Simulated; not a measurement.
# Ge2Au2Y2, r2SCAN: a self-consistent calculation at fixed positions

Program: an electronic-structure code (development build), plane waves with its own PAW datasets. The cell is a known structure type with other elements put in, at an estimated volume, with no exact symmetry. It was generated, and needn't be a real material.

## Input

Lengths are in Å, energies in eV and positions fractional. Keys for the starting density, mixing and convergence are left out.

```yaml
crystal:
  lattice:
    - [2.14540094, 3.7633423, -0.06287391]
    - [-2.19756242, 3.79345794, -0.01491745]
    - [-0.07947774, -0.0744335, 7.39622882]
  atoms:
    - { symbol: Ge, position: [0.315107, 0.341315, 0.813361] }
    - { symbol: Ge, position: [0.66613, 0.618484, 0.361256] }
    - { symbol: Au, position: [0.339376, 0.326738, 0.271365] }
    - { symbol: Au, position: [0.655087, 0.657069, 0.720322] }
    - { symbol: "Y", position: [0.030277, 0.987578, 0.02082] }
    - { symbol: "Y", position: [0.963038, 0.968739, 0.521654] }
kpoints:
  mp_grid: { grid: [5, 5, 3], shift: [0.0, 0.0, 0.0] }
magnetization:
  spin_polarized: false
scf:
  occupations: { method: fermi_dirac }
  lower_state_search: "off"
hamiltonian:
  pseudopotentials: { kind: paw }
  xc: r2scan
basis:
  ecutwfc: 500
```

## Result

- Free energy: -42656.9684 eV per cell, -7109.4947 eV per atom (its zero depends on the PAW datasets)
- Energy extrapolated to zero smearing: -42656.9547 eV per cell
- Valence electrons: 88
- k-points at the start of the run: 38
- Spin: not polarised

Electrons near each atom are the smooth valence density's integral over a sphere (radii in Å: Ge 1.40, Au 1.40, Y 1.40). The spheres may overlap, only waves up to 11 Å⁻¹ are summed, and the values aren't ionic charges.

| Atom | Electrons |
|---|---|
| Ge 1 | 13.18 |
| Ge 2 | 13.35 |
| Au 3 | 18.10 |
| Au 4 | 18.17 |
| Y 5 | 8.77 |
| Y 6 | 9.04 |

Long-wave Fourier components of the smooth valence density, as the integral over the cell of the density times exp(-iG·r), in electrons:

| h k l | d, Å | Re | Im |
|---|---|---|---|
| 0 0 1 | 7.394 | -8.92 | 1.94 |
| 0 1 0 | 3.788 | -15.1 | -0.71 |
| 1 1 0 | 3.777 | -8.23 | -0.35 |
| 1 0 0 | 3.742 | -12.2 | -0.59 |
| 0 0 2 | 3.697 | -22.9 | 13.7 |
| 1 1 -1 | 3.392 | -5.32 | 9.52 |
| 0 1 1 | 3.383 | -3.80 | -9.51 |
| 1 0 -1 | 3.378 | 10.0 | -12.4 |
| 0 1 -1 | 3.359 | 13.4 | -8.70 |
| 1 1 1 | 3.336 | 8.01 | 5.46 |
| 1 0 1 | 3.300 | -1.92 | -12.4 |
| 1 1 -2 | 2.670 | 23.1 | 5.63 |
| 1 0 -2 | 2.669 | 18.8 | 13.8 |
| 0 1 2 | 2.657 | 28.4 | -5.39 |

This state isn't known to be the ground state.
